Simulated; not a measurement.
# Nb4P4, a composed functional: a self-consistent calculation at fixed positions

Program: an electronic-structure code (development build), plane waves with its own PAW datasets. The cell is strained, with displaced atoms. It was generated, and needn't be a real material.

## Input

Lengths are in Å, energies in eV and positions fractional. Keys for the starting density, mixing and convergence are left out.

```yaml
crystal:
  lattice:
    - [-1.555084, 1.535569, 5.859786]
    - [3.298393, 0.044911, 0.041874]
    - [0.089823, 6.813749, -0.169945]
  atoms:
    - { symbol: Nb, position: [0.002467, 0.014063, 0.999885] }
    - { symbol: Nb, position: [0.007452, 0.014967, 0.500708] }
    - { symbol: Nb, position: [0.506077, 0.24482, 0.625409] }
    - { symbol: Nb, position: [0.505302, 0.245718, 0.124072] }
    - { symbol: P, position: [0.001165, 0.486589, 0.253615] }
    - { symbol: P, position: [0.996389, 0.488011, 0.740311] }
    - { symbol: P, position: [0.501958, 0.736309, 0.869776] }
    - { symbol: P, position: [0.503784, 0.744907, 0.373348] }
kpoints:
  mp_grid: { grid: [3, 6, 3], shift: [0.0, 0.0, 0.0] }
magnetization:
  spin_polarized: false
scf:
  occupations: { method: fermi_dirac, width: 0.0271 }
  lower_state_search: "off"
hamiltonian:
  pseudopotentials: { kind: paw }
  xc:
    exchange: { pbe: { weight: 1.0, kappa: 1.135, mu: 0.2575 } }
    correlation: { pbe: { weight: 1.0, beta: 0.0365 } }
basis:
  ecutwfc: 420
```

## Result

- Free energy: -21450.8321 eV per cell, -2681.3540 eV per atom (its zero depends on the PAW datasets)
- Energy extrapolated to zero smearing: -21450.8277 eV per cell
- Valence electrons: 72
- k-points at the start of the run: 28
- Spin: not polarised

Electrons near each atom are the smooth valence density's integral over a sphere (radii in Å: Nb 1.40, P 1.39). The spheres may overlap, only waves up to 11 Å⁻¹ are summed, and the values aren't ionic charges.

| Atom | Electrons |
|---|---|
| Nb 1 | 11.59 |
| Nb 2 | 11.77 |
| Nb 3 | 11.69 |
| Nb 4 | 11.64 |
| P 5 | 5.12 |
| P 6 | 5.16 |
| P 7 | 5.14 |
| P 8 | 5.11 |

Long-wave Fourier components of the smooth valence density, as its integral over the cell times exp(-iG·r), in electrons:

| h k l | d, Å | Re | Im |
|---|---|---|---|
| 0 0 1 | 6.629 | -0.34 | 0.18 |
| 1 0 0 | 5.916 | 0.00 | 0.30 |
| 1 0 1 | 5.030 | -0.41 | 0.18 |
| 1 0 -1 | 3.980 | -0.17 | 0.28 |
| 0 0 2 | 3.314 | 10.6 | -11.0 |
| 1 0 2 | 3.228 | 11.1 | 9.80 |
| 0 1 0 | 3.197 | 10.6 | -12.2 |
| 1 -1 0 | 3.155 | 9.74 | -9.13 |
| 0 1 1 | 2.977 | 0.04 | -0.03 |
| 2 0 1 | 2.969 | -0.22 | 0.60 |
| 2 0 0 | 2.958 | 33.9 | -1.87 |
| 1 -1 1 | 2.897 | 0.29 | 0.12 |
| 1 -1 -1 | 2.803 | 0.12 | 0.05 |
| 0 1 -1 | 2.792 | 0.03 | -0.01 |

This state isn't known to be the ground state.
